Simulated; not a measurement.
# Se4Cr2O10, PBE +U: a self-consistent calculation at fixed positions

Program: an electronic-structure code (development build), plane waves with its own PAW datasets. The cell is a known structure type with other elements put in, at an estimated volume. It was generated, and needn't be a real material.

## Input

Lengths are in Å, energies in eV and positions fractional. Keys for the starting density, mixing and convergence are left out.

```yaml
crystal:
  lattice:
    - [0.0, 4.867752, 0.0]
    - [6.190718, -2.433876, 0.0]
    - [2.986342, 0.0, -7.408961]
  atoms:
    - { symbol: Se, position: [0.2044, 0.2798, 0.17017] }
    - { symbol: Se, position: [0.9246, 0.7202, 0.32983] }
    - { symbol: Se, position: [0.7956, 0.7202, 0.82983] }
    - { symbol: Se, position: [0.0754, 0.2798, 0.67017] }
    - { symbol: Cr, position: [0.5, 0.0, 0.5], spin: 3.0 }
    - { symbol: Cr, position: [0.5, 0.0, 0.0], spin: -3.0 }
    - { symbol: O, position: [0.882, 0.0, 0.25] }
    - { symbol: O, position: [0.118, 0.0, 0.75] }
    - { symbol: O, position: [0.4009, 0.2512, 0.3407] }
    - { symbol: O, position: [0.1497, 0.7488, 0.1593] }
    - { symbol: O, position: [0.5991, 0.7488, 0.6593] }
    - { symbol: O, position: [0.8503, 0.2512, 0.8407] }
    - { symbol: O, position: [0.3987, 0.2524, 0.0126] }
    - { symbol: O, position: [0.1463, 0.7476, 0.4874] }
    - { symbol: O, position: [0.6013, 0.7476, 0.9874] }
    - { symbol: O, position: [0.8537, 0.2524, 0.5126] }
kpoints:
  mp_grid: { grid: [4, 3, 3], shift: [0.5, 0.0, 0.5] }
magnetization:
  spin_polarized: true
scf:
  occupations: { method: fermi_dirac, width: 0.0123 }
hamiltonian:
  pseudopotentials: { kind: paw }
  xc: pbe
  hubbard:
    sites: [{ species: Cr, l: d, u_eff: 4.17 }]
    projectors: all-electron-ortho-atomic
basis:
  ecutwfc: 420
```

## Result

- Free energy: -34292.6816 eV per cell, -2143.2926 eV per atom (its zero depends on the PAW datasets)
- Energy extrapolated to zero smearing: -34292.6816 eV per cell
- Valence electrons: 152
- k-points at the start of the run: 18
- Spin: collinear
- Total spin moment of the cell: about 0.0 μB

Electrons near each atom are the smooth valence density's integral over a sphere (radii in Å: Se 1.40, Cr 1.40, O 0.95). The spheres may overlap, only waves up to 11 Å⁻¹ are summed, and the values aren't ionic charges. The spin moments are the program's own, from other spheres that don't overlap.

| Atom | Electrons | Spin moment, μB |
|---|---|---|
| Se 1 | 16.62 | 0.00 |
| Se 2 | 16.62 | 0.00 |
| Se 3 | 16.62 | 0.00 |
| Se 4 | 16.62 | 0.00 |
| Cr 5 | 13.78 | 2.96 |
| Cr 6 | 13.78 | -2.96 |
| O 7 | 5.75 | 0.00 |
| O 8 | 5.75 | 0.00 |
| O 9 | 5.84 | -0.01 |
| O 10 | 5.84 | 0.01 |
| O 11 | 5.84 | -0.01 |
| O 12 | 5.84 | 0.01 |
| O 13 | 5.83 | 0.01 |
| O 14 | 5.83 | -0.01 |
| O 15 | 5.83 | 0.01 |
| O 16 | 5.83 | -0.01 |

Long-wave Fourier components of the smooth valence density, as its integral over the cell times exp(-iG·r), in electrons:

| h k l | d, Å | Re | Im |
|---|---|---|---|
| 0 1 0 | 5.742 | 24.5 | 0.00 |
| 1 0 0 | 4.482 | 10.8 | 0.00 |
| 1 -1 0 | 4.482 | 10.8 | 0.00 |
| 1 0 1 | 4.109 | -31.1 | 0.00 |
| 1 -1 -1 | 4.109 | 31.1 | 0.00 |
| 0 1 2 | 3.833 | -8.77 | 0.00 |
| 0 0 2 | 3.704 | -2.97 | 0.00 |
| 1 0 -1 | 3.609 | 3.13 | 0.00 |
| 1 -1 1 | 3.609 | -3.13 | 0.00 |
| 1 1 1 | 3.127 | 21.5 | 0.00 |
| 1 -2 -1 | 3.127 | -21.5 | 0.00 |
| 1 0 2 | 3.085 | -67.5 | 0.00 |
| 1 -1 -2 | 3.085 | -67.5 | 0.00 |
| 1 1 0 | 3.009 | -42.7 | 0.00 |

This state isn't known to be the ground state.
